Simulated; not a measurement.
# Sm2Rh4, ωPBEh: a self-consistent calculation at fixed positions

Program: an electronic-structure code (development build), plane waves with its own PAW datasets. The cell matches entry 1522390 of the Crystallography Open Database, at 0.987 times its volume per atom.

## Input

Lengths are in Å, energies in eV and positions fractional. Keys for the starting density, mixing and convergence are left out.

```yaml
crystal:
  lattice:
    - [0.0, 3.73558, 3.73558]
    - [3.73558, 0.0, 3.73558]
    - [3.73558, 3.73558, 0.0]
  atoms:
    - { symbol: Sm, position: [0.0, 0.0, 0.0], spin: 5.0 }
    - { symbol: Sm, position: [0.25, 0.25, 0.25], spin: 5.0 }
    - { symbol: Rh, position: [0.625, 0.625, 0.625], spin: 1.0 }
    - { symbol: Rh, position: [0.125, 0.625, 0.625], spin: 1.0 }
    - { symbol: Rh, position: [0.625, 0.625, 0.125], spin: 1.0 }
    - { symbol: Rh, position: [0.625, 0.125, 0.625], spin: 1.0 }
kpoints:
  mp_grid: { grid: [4, 4, 4], shift: [0, 0, 0] }
magnetization:
  spin_polarized: true
scf:
  occupations: { method: fermi_dirac }
hamiltonian:
  pseudopotentials: { kind: paw }
  xc: wpbeh
basis:
  ecutwfc: 420
```

## Result

- Free energy: -42094.3772 eV per cell, -7015.7295 eV per atom (its zero depends on the PAW datasets)
- Energy extrapolated to zero smearing: -42094.3218 eV per cell
- Valence electrons: 100
- k-points at the start of the run: 8
- Spin: collinear
- Total spin moment of the cell: about 9.9 μB

Electrons near each atom are the smooth valence density's integral over a sphere (radii in Å: Sm 1.40, Rh 1.40). The spheres may overlap, only waves up to 11 Å⁻¹ are summed, and the values aren't ionic charges. The spin moments are the program's own, from other spheres that don't overlap.

| Atom | Electrons | Spin moment, μB |
|---|---|---|
| Sm 1 | 13.73 | 5.15 |
| Sm 2 | 13.73 | 5.15 |
| Rh 3 | 16.50 | -0.16 |
| Rh 4 | 16.50 | -0.16 |
| Rh 5 | 16.50 | -0.16 |
| Rh 6 | 16.50 | -0.16 |

Long-wave Fourier components of the smooth valence density, as its integral over the cell times exp(-iG·r), in electrons:

| h k l | d, Å | Re | Im |
|---|---|---|---|
| 0 0 1 | 4.314 | -7.71 | 7.71 |
| 0 1 0 | 4.314 | -7.71 | 7.71 |
| 1 0 0 | 4.314 | -7.71 | 7.71 |
| 1 1 1 | 4.314 | -7.71 | -7.71 |
| 0 1 -1 | 2.642 | 14.8 | 0.00 |
| 1 0 -1 | 2.642 | 14.8 | 0.00 |
| 1 1 2 | 2.642 | 14.8 | 0.00 |
| 1 2 1 | 2.642 | 14.8 | 0.00 |
| 1 -1 0 | 2.642 | 14.8 | 0.00 |
| 2 1 1 | 2.642 | 14.8 | 0.00 |
| 0 1 2 | 2.253 | 17.3 | 17.3 |
| 0 2 1 | 2.253 | 17.3 | 17.3 |
| 1 0 2 | 2.253 | 17.3 | 17.3 |
| 1 1 -1 | 2.253 | 17.3 | -17.3 |

This state isn't known to be the ground state. A hybrid can settle in a wrong state on a partly filled d or f shell, so these values are doubtful.
